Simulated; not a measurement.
# Mn2AlGa2, PBE +U: a self-consistent calculation at fixed positions

Program: an electronic-structure code (development build), plane waves with its own PAW datasets. The cell is a known structure type with other elements put in, at an estimated volume. It was generated, and needn't be a real material.

## Input

Lengths are in Å, energies in eV and positions fractional. Keys for the starting density, mixing and convergence are left out.

```yaml
crystal:
  lattice:
    - [3.267024, 0.0, 0.0]
    - [1.633512, -6.179076, 0.0]
    - [0.0, 0.0, -3.239258]
  atoms:
    - { symbol: Mn, position: [0.14491, 0.71018, 0.0] }
    - { symbol: Mn, position: [0.85509, 0.28982, 0.0] }
    - { symbol: Al, position: [0.5, 0.0, 0.5] }
    - { symbol: Ga, position: [0.2937, 0.4126, 0.5] }
    - { symbol: Ga, position: [0.7063, 0.5874, 0.5] }
kpoints:
  mp_grid: { grid: [6, 3, 6], shift: [0.0, 0.0, 0.5] }
magnetization:
  spin_polarized: false
scf:
  occupations: { method: fermi_dirac }
  lower_state_search: "off"
hamiltonian:
  pseudopotentials: { kind: paw }
  xc: pbe
  hubbard:
    projectors: all-electron-ortho-atomic
    sites: [{ species: Mn, l: d, u: 7.02, j: 0.92 }]
basis:
  ecutwfc: 420
```

## Result

- Free energy: -15884.4324 eV per cell, -3176.8865 eV per atom (its zero depends on the PAW datasets)
- Energy extrapolated to zero smearing: -15884.4027 eV per cell
- Valence electrons: 59
- k-points at the start of the run: 30
- Spin: not polarised

Electrons near each atom are the smooth valence density's integral over a sphere (radii in Å: Mn 1.40, Al 1.40, Ga 1.40). The spheres may overlap, only waves up to 11 Å⁻¹ are summed, and the values aren't ionic charges.

| Atom | Electrons |
|---|---|
| Mn 1 | 14.87 |
| Mn 2 | 14.87 |
| Al 3 | 1.97 |
| Ga 4 | 13.74 |
| Ga 5 | 13.74 |

Eigenvalues of the Hubbard occupation matrices (for one spin):

- Mn 1 3d: 0.23 0.25 0.81 0.86 0.90
- Mn 2 3d: 0.23 0.25 0.81 0.86 0.90

Long-wave Fourier components of the smooth valence density, as its integral over the cell times exp(-iG·r), in electrons:

| h k l | d, Å | Re | Im |
|---|---|---|---|
| 0 1 0 | 6.179 | -24.7 | 0.00 |
| 0 0 1 | 3.239 | 2.33 | 0.00 |
| 1 0 0 | 3.159 | 7.59 | 0.00 |
| 1 1 0 | 3.159 | 7.59 | 0.00 |
| 0 2 0 | 3.090 | -9.69 | 0.00 |
| 0 1 1 | 2.869 | 9.75 | 0.00 |
| 0 1 -1 | 2.869 | 9.75 | 0.00 |
| 1 2 0 | 2.560 | -5.20 | 0.00 |
| 1 -1 0 | 2.560 | -5.20 | 0.00 |
| 1 0 1 | 2.261 | 14.4 | 0.00 |
| 1 0 -1 | 2.261 | 14.4 | 0.00 |
| 1 1 1 | 2.261 | 14.4 | 0.00 |
| 1 1 -1 | 2.261 | 14.4 | 0.00 |
| 0 2 1 | 2.236 | -21.5 | 0.00 |

This state isn't known to be the ground state.
